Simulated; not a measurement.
# CaTiO3, HSE06: a self-consistent calculation at fixed positions

Program: an electronic-structure code (development build), plane waves with its own PAW datasets. The cell is strained, with displaced atoms. It was generated, and needn't be a real material.

## Input

Lengths are in Å, energies in eV and positions fractional. Keys for the starting density, mixing and convergence are left out.

```yaml
crystal:
  lattice:
    - [3.779057, -0.00956, 0.047543]
    - [-0.00956, 3.914881, 0.057855]
    - [0.047543, 0.057855, 4.001535]
  atoms:
    - { symbol: Ca, position: [0.983317, 0.976236, 0.011055] }
    - { symbol: Ti, position: [0.511765, 0.505561, 0.490062], spin: 1.0 }
    - { symbol: O, position: [0.989893, 0.498807, 0.495882] }
    - { symbol: O, position: [0.481437, 0.005349, 0.492789] }
    - { symbol: O, position: [0.506394, 0.49827, 0.992772] }
kpoints:
  mp_grid: { grid: [3, 3, 3], shift: [0, 0, 0] }
magnetization:
  spin_polarized: true
scf:
  occupations: { method: fermi_dirac, width: 0.0353 }
hamiltonian:
  pseudopotentials: { kind: paw }
  xc: hse06
basis:
  ecutwfc: 420
```

## Result

The hybrid ran on the mesh above. Its free energy and density were then corrected to a 5×5×5 mesh, by adding the change that a PBE run showed between the two meshes.

- Free energy: -6026.5620 eV per cell, -1205.3124 eV per atom (its zero depends on the PAW datasets)
- Valence electrons: 40
- k-points at the start of the run: 14
- Spin: collinear, with every site's spin moment under 0.01 μB

Electrons near each atom are the smooth valence density's integral over a sphere (radii in Å: Ca 1.40, Ti 1.40, O 0.95). The spheres may overlap, only waves up to 11 Å⁻¹ are summed, and the values aren't ionic charges.

| Atom | Electrons |
|---|---|
| Ca 1 | 8.30 |
| Ti 2 | 12.08 |
| O 3 | 5.82 |
| O 4 | 5.76 |
| O 5 | 5.74 |

Long-wave Fourier components of the smooth valence density, as its integral over the cell times exp(-iG·r), in electrons:

| h k l | d, Å | Re | Im |
|---|---|---|---|
| 0 0 1 | 3.999 | -6.96 | -1.16 |
| 0 1 0 | 3.914 | -6.98 | 1.04 |
| 1 0 0 | 3.778 | -6.82 | 1.26 |
| 0 1 1 | 2.839 | 7.67 | 0.46 |
| 1 0 1 | 2.781 | 7.50 | 0.38 |
| 0 1 -1 | 2.757 | 7.35 | 0.90 |
| 1 -1 0 | 2.726 | 7.44 | -1.60 |
| 1 0 -1 | 2.713 | 7.24 | 0.49 |
| 1 1 0 | 2.711 | 7.18 | -0.22 |
| 1 1 1 | 2.284 | 9.47 | 1.93 |
| 1 -1 -1 | 2.255 | 9.41 | 0.81 |
| 1 -1 1 | 2.249 | 9.29 | 0.37 |
| 1 1 -1 | 2.205 | 8.99 | 2.25 |
| 0 0 2 | 2.000 | 17.4 | 0.81 |

This state isn't known to be the ground state. A hybrid can settle in a wrong state on a partly filled d or f shell, so these values are doubtful.
